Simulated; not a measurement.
# Dy2Bi6, PBE: a self-consistent calculation at fixed positions

Program: an electronic-structure code (development build), plane waves with its own PAW datasets. The cell is a known structure type with other elements put in, at an estimated volume. It was generated, and needn't be a real material.

## Input

Lengths are in Å, energies in eV and positions fractional. Keys for the starting density, mixing and convergence are left out.

```yaml
crystal:
  lattice:
    - [4.652239, 0.0, 0.0]
    - [2.32612, -11.924096, 0.0]
    - [0.0, 0.0, -4.510669]
  atoms:
    - { symbol: Dy, position: [0.4161, 0.1678, 0.75] }
    - { symbol: Dy, position: [0.5839, 0.8322, 0.25] }
    - { symbol: Bi, position: [0.0375, 0.925, 0.75] }
    - { symbol: Bi, position: [0.9625, 0.075, 0.25] }
    - { symbol: Bi, position: [0.8044, 0.3912, 0.75] }
    - { symbol: Bi, position: [0.1956, 0.6088, 0.25] }
    - { symbol: Bi, position: [0.697, 0.606, 0.75] }
    - { symbol: Bi, position: [0.303, 0.394, 0.25] }
kpoints:
  mp_grid: { grid: [4, 2, 4], shift: [0.0, 0.0, 0.5] }
magnetization:
  spin_polarized: false
scf:
  occupations: { method: gaussian, width: 0.117 }
  lower_state_search: "off"
hamiltonian:
  pseudopotentials: { kind: paw }
  xc: pbe
basis:
  ecutwfc: 420
```

## Result

- Free energy: -95582.2523 eV per cell, -11947.7815 eV per atom (its zero depends on the PAW datasets)
- Energy extrapolated to zero smearing: -95581.9318 eV per cell
- Valence electrons: 130
- k-points at the start of the run: 12
- Spin: not polarised

Electrons near each atom are the smooth valence density's integral over a sphere (radii in Å: Dy 1.40, Bi 1.40). The spheres may overlap, only waves up to 11 Å⁻¹ are summed, and the values aren't ionic charges.

| Atom | Electrons |
|---|---|
| Dy 1 | 17.83 |
| Dy 2 | 17.83 |
| Bi 3 | 12.97 |
| Bi 4 | 12.97 |
| Bi 5 | 13.00 |
| Bi 6 | 13.00 |
| Bi 7 | 13.02 |
| Bi 8 | 13.02 |

Long-wave Fourier components of the smooth valence density, as its integral over the cell times exp(-iG·r), in electrons:

| h k l | d, Å | Re | Im |
|---|---|---|---|
| 0 1 0 | 11.924 | -0.16 | 0.00 |
| 0 2 0 | 5.962 | 7.83 | 0.00 |
| 1 0 0 | 4.566 | -5.69 | 0.00 |
| 1 1 0 | 4.566 | -5.69 | 0.00 |
| 0 1 1 | 4.219 | 17.3 | 0.00 |
| 0 1 -1 | 4.219 | -17.3 | 0.00 |
| 1 2 0 | 4.015 | 15.5 | 0.00 |
| 1 -1 0 | 4.015 | 15.5 | 0.00 |
| 0 3 0 | 3.975 | -8.83 | 0.00 |
| 0 2 1 | 3.597 | 8.94 | 0.00 |
| 0 2 -1 | 3.597 | -8.94 | 0.00 |
| 1 3 0 | 3.330 | 30.3 | 0.00 |
| 1 -2 0 | 3.330 | 30.3 | 0.00 |
| 1 0 1 | 3.209 | -14.6 | 0.00 |

This state isn't known to be the ground state.
